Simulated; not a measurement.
# SiLu7Mn5, a composed functional: a self-consistent calculation at fixed positions

Program: an electronic-structure code (development build), plane waves with its own PAW datasets. The system is an isolated atom, molecule or cluster in a periodic box.

## Input

Lengths are in Å, energies in eV and positions fractional. Keys for the starting density, mixing and convergence are left out.

```yaml
crystal:
  lattice:
    - [18.165004, 0.0, 0.0]
    - [0.0, 18.165004, 0.0]
    - [0.0, 0.0, 18.165004]
  atoms:
    - { symbol: Si, position: [0.5, 0.5, 0.5] }
    - { symbol: Lu, position: [0.423220802, 0.610999367, 0.412965634] }
    - { symbol: Mn, position: [0.361054567, 0.5, 0.529121264], spin: 4.5 }
    - { symbol: Mn, position: [0.466371842, 0.610999367, 0.579369719], spin: 4.5 }
    - { symbol: Lu, position: [0.614289879, 0.389000633, 0.475907974] }
    - { symbol: Lu, position: [0.595274685, 0.5, 0.632583009] }
    - { symbol: Lu, position: [0.614289879, 0.610999367, 0.475907974] }
    - { symbol: Mn, position: [0.552123644, 0.5, 0.359752344], spin: 4.5 }
    - { symbol: Lu, position: [0.423220802, 0.389000633, 0.412965634] }
    - { symbol: Mn, position: [0.466371842, 0.389000633, 0.579369719], spin: 4.5 }
    - { symbol: Lu, position: [0.404205607, 0.5, 0.256290599] }
    - { symbol: Lu, position: [0.595274685, 0.721998735, 0.632583009] }
    - { symbol: Mn, position: [0.361054567, 0.278001265, 0.529121264], spin: 4.5 }
kpoints:
  mp_grid: { grid: [1, 1, 1], shift: [0.0, 0.0, 0.0] }
magnetization:
  spin_polarized: true
scf:
  occupations: { method: gaussian, width: 0.0113 }
hamiltonian:
  pseudopotentials: { kind: paw }
  xc:
    exchange: { pbe: { weight: 1.0, kappa: 0.496, mu: 0.1012 } }
    correlation: pbe
basis:
  ecutwfc: 420
```

## Result

- Free energy: -121788.5995 eV per cell, -9368.3538 eV per atom (its zero depends on the PAW datasets)
- Energy extrapolated to zero smearing: -121788.5995 eV per cell
- Valence electrons: 254
- k-points at the start of the run: 1
- Spin: collinear

Electrons near each atom are the smooth valence density's integral over a sphere (radii in Å: Si 1.40, Lu 1.40, Mn 1.40). The spheres may overlap, only waves up to 11 Å⁻¹ are summed, and the values aren't ionic charges. The spin moments are the program's own, from other spheres that don't overlap.

| Atom | Electrons | Spin moment, μB |
|---|---|---|
| Si 1 | 3.44 | -0.12 |
| Lu 2 | 22.73 | -0.17 |
| Mn 3 | 13.90 | 3.89 |
| Mn 4 | 13.94 | 3.72 |
| Lu 5 | 22.69 | -0.14 |
| Lu 6 | 22.69 | -0.16 |
| Lu 7 | 22.72 | -0.18 |
| Mn 8 | 13.92 | 3.73 |
| Lu 9 | 22.75 | -0.29 |
| Mn 10 | 13.94 | 3.69 |
| Lu 11 | 22.64 | -0.30 |
| Lu 12 | 22.60 | -0.08 |
| Mn 13 | 13.71 | 4.35 |

Long-wave Fourier components of the smooth valence density, as its integral over the cell times exp(-iG·r), in electrons:

| h k l | d, Å | Re | Im |
|---|---|---|---|
| 0 0 1 | 18.165 | -194 | -13.0 |
| 0 1 0 | 18.165 | -188 | 9.63 |
| 1 0 0 | 18.165 | -208 | -0.85 |
| 0 1 1 | 12.845 | 124 | 23.6 |
| 0 1 -1 | 12.845 | 154 | -27.4 |
| 1 0 1 | 12.845 | 127 | 6.16 |
| 1 0 -1 | 12.845 | 187 | -17.4 |
| 1 1 0 | 12.845 | 131 | -6.84 |
| 1 -1 0 | 12.845 | 180 | 14.1 |
| 1 1 1 | 10.488 | -59.4 | -24.0 |
| 1 1 -1 | 10.488 | -129 | 43.1 |
| 1 -1 1 | 10.488 | -124 | -8.73 |
| 1 -1 -1 | 10.488 | -143 | 11.4 |
| 0 0 2 | 9.082 | 82.1 | -9.18 |

This state isn't known to be the ground state.
